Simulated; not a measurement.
# O6Cd2Ge2F, r2SCAN with spin-orbit coupling: a self-consistent calculation at fixed positions

Program: an electronic-structure code (development build), plane waves with its own PAW datasets. The cell is a crystal's, with a point defect. It was generated, and needn't be a real material.

## Input

Lengths are in Å, energies in eV and positions fractional. Keys for the starting density, mixing and convergence are left out.

```yaml
crystal:
  lattice:
    - [2.678938, 4.632611, -0.00637]
    - [-2.622551, 4.600055, -0.014005]
    - [-0.011343, -3.089035, 5.014564]
  atoms:
    - { symbol: O, position: [0.573404, 0.963204, 0.726673] }
    - { symbol: O, position: [0.190935, 0.588431, 0.740247] }
    - { symbol: O, position: [0.944009, 0.203897, 0.694869] }
    - { symbol: O, position: [0.453623, 0.027187, 0.286773] }
    - { symbol: O, position: [0.8261, 0.422063, 0.272305] }
    - { symbol: O, position: [0.041144, 0.811417, 0.290578] }
    - { symbol: Cd, position: [0.374219, 0.35171, 0.090833] }
    - { symbol: Cd, position: [0.633631, 0.641508, 0.893841] }
    - { symbol: Ge, position: [0.171756, 0.167158, 0.49049] }
    - { symbol: Ge, position: [0.839326, 0.848915, 0.52063] }
    - { symbol: F, position: [0.968588, 0.076211, 0.959513] }
kpoints:
  mp_grid: { grid: [4, 4, 4], shift: [0.5, 0.5, 0.0] }
magnetization:
  noncollinear: true
  spin_orbit: true
scf:
  occupations: { method: fermi_dirac }
hamiltonian:
  pseudopotentials: { kind: paw_fr }
  xc: r2scan
basis:
  ecutwfc: 500
```

## Result

- Free energy: -29335.9388 eV per cell, -2666.9035 eV per atom (its zero depends on the PAW datasets)
- Energy extrapolated to zero smearing: -29335.8637 eV per cell
- Valence electrons: 111
- k-points at the start of the run: 32
- Spin: spinor wavefunctions, with every site's spin moment under 0.01 μB

Electrons near each atom are the smooth valence density's integral over a sphere (radii in Å: O 0.95, Cd 1.40, Ge 1.40, F 0.96). The spheres may overlap, only waves up to 11 Å⁻¹ are summed, and the values aren't ionic charges.

| Atom | Electrons |
|---|---|
| O 1 | 5.72 |
| O 2 | 5.68 |
| O 3 | 5.71 |
| O 4 | 5.72 |
| O 5 | 5.65 |
| O 6 | 5.69 |
| Cd 7 | 18.59 |
| Cd 8 | 18.69 |
| Ge 9 | 13.63 |
| Ge 10 | 13.84 |
| F 11 | 6.67 |

Long-wave Fourier components of the smooth valence density, as its integral over the cell times exp(-iG·r), in electrons:

| h k l | d, Å | Re | Im |
|---|---|---|---|
| 0 0 1 | 5.008 | 4.11 | 3.69 |
| 1 1 -1 | 4.418 | -0.98 | -2.66 |
| 1 0 0 | 4.418 | -0.22 | 2.41 |
| 0 1 0 | 4.369 | 2.52 | -3.37 |
| 1 0 -1 | 3.936 | -11.3 | -0.08 |
| 1 1 0 | 3.925 | -11.6 | -0.32 |
| 0 1 -1 | 3.914 | -10.6 | -2.79 |
| 1 1 -2 | 2.920 | -28.9 | -0.83 |
| 1 0 1 | 2.915 | -30.8 | 1.48 |
| 0 1 1 | 2.896 | -31.1 | -1.72 |
| 2 1 -1 | 2.676 | 36.9 | -4.72 |
| 1 -1 0 | 2.651 | 32.8 | 3.24 |
| 1 2 -1 | 2.647 | 34.8 | -5.80 |
| 1 0 -2 | 2.519 | 17.9 | -2.35 |

A later search on this cell and these settings reached a state 25 meV per atom lower, so the state above isn't the ground state.
